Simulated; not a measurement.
# AlCu2Ti, a composed functional: a self-consistent calculation at fixed positions

Program: an electronic-structure code (development build), plane waves with its own PAW datasets. The cell is a known structure type with other elements put in, at an estimated volume. It was generated, and needn't be a real material.

## Input

Lengths are in Å, energies in eV and positions fractional. Keys for the starting density, mixing and convergence are left out.

```yaml
crystal:
  lattice:
    - [0.0, 3.02947783, 3.02947783]
    - [3.02947783, 0.0, 3.02947783]
    - [3.02947783, 3.02947783, 0.0]
  atoms:
    - { symbol: Al, position: [0.0, 0.0, 0.0] }
    - { symbol: Cu, position: [0.25, 0.25, 0.25], spin: 1.0 }
    - { symbol: Cu, position: [0.75, 0.75, 0.75], spin: 1.0 }
    - { symbol: Ti, position: [0.5, 0.5, 0.5], spin: 1.0 }
kpoints:
  mp_grid: { grid: [3, 3, 3], shift: [0, 0, 0] }
magnetization:
  spin_polarized: true
scf:
  occupations: { method: fermi_dirac }
hamiltonian:
  pseudopotentials: { kind: paw }
  xc:
    exchange: pbe
    correlation: pbe
    exx: { coeff: 0.192, omega: 0.337 }
basis:
  ecutwfc: 420
```

## Result

The hybrid ran on the mesh above. Its free energy and density were then corrected to a 5×5×5 mesh, by adding the change that a PBE run showed between the two meshes.

- Free energy: -16286.9109 eV per cell, -4071.7277 eV per atom (its zero depends on the PAW datasets)
- Valence electrons: 53
- k-points at the start of the run: 4
- Spin: collinear, with every site's spin moment under 0.01 μB

Electrons near each atom are the smooth valence density's integral over a sphere (radii in Å: Al 1.40, Cu 1.40, Ti 1.40). The spheres may overlap, only waves up to 11 Å⁻¹ are summed, and the values aren't ionic charges.

| Atom | Electrons |
|---|---|
| Al 1 | 2.35 |
| Cu 2 | 18.79 |
| Cu 3 | 18.79 |
| Ti 4 | 10.97 |

Long-wave Fourier components of the smooth valence density, as its integral over the cell times exp(-iG·r), in electrons:

| h k l | d, Å | Re | Im |
|---|---|---|---|
| 0 0 1 | 3.498 | -7.21 | 0.00 |
| 0 1 0 | 3.498 | -7.21 | 0.00 |
| 1 0 0 | 3.498 | -7.21 | 0.00 |
| 1 1 1 | 3.498 | -7.21 | 0.00 |
| 0 1 1 | 3.030 | -21.5 | 0.00 |
| 1 0 1 | 3.030 | -21.5 | 0.00 |
| 1 1 0 | 3.030 | -21.5 | 0.00 |
| 1 2 1 | 2.142 | 29.0 | 0.00 |
| 2 1 1 | 2.142 | 29.0 | 0.00 |
| 0 1 -1 | 2.142 | 29.0 | 0.00 |
| 1 0 -1 | 2.142 | 29.0 | 0.00 |
| 1 1 2 | 2.142 | 29.0 | 0.00 |
| 1 -1 0 | 2.142 | 29.0 | 0.00 |
| 0 1 2 | 1.827 | -4.41 | 0.00 |

This state isn't known to be the ground state.
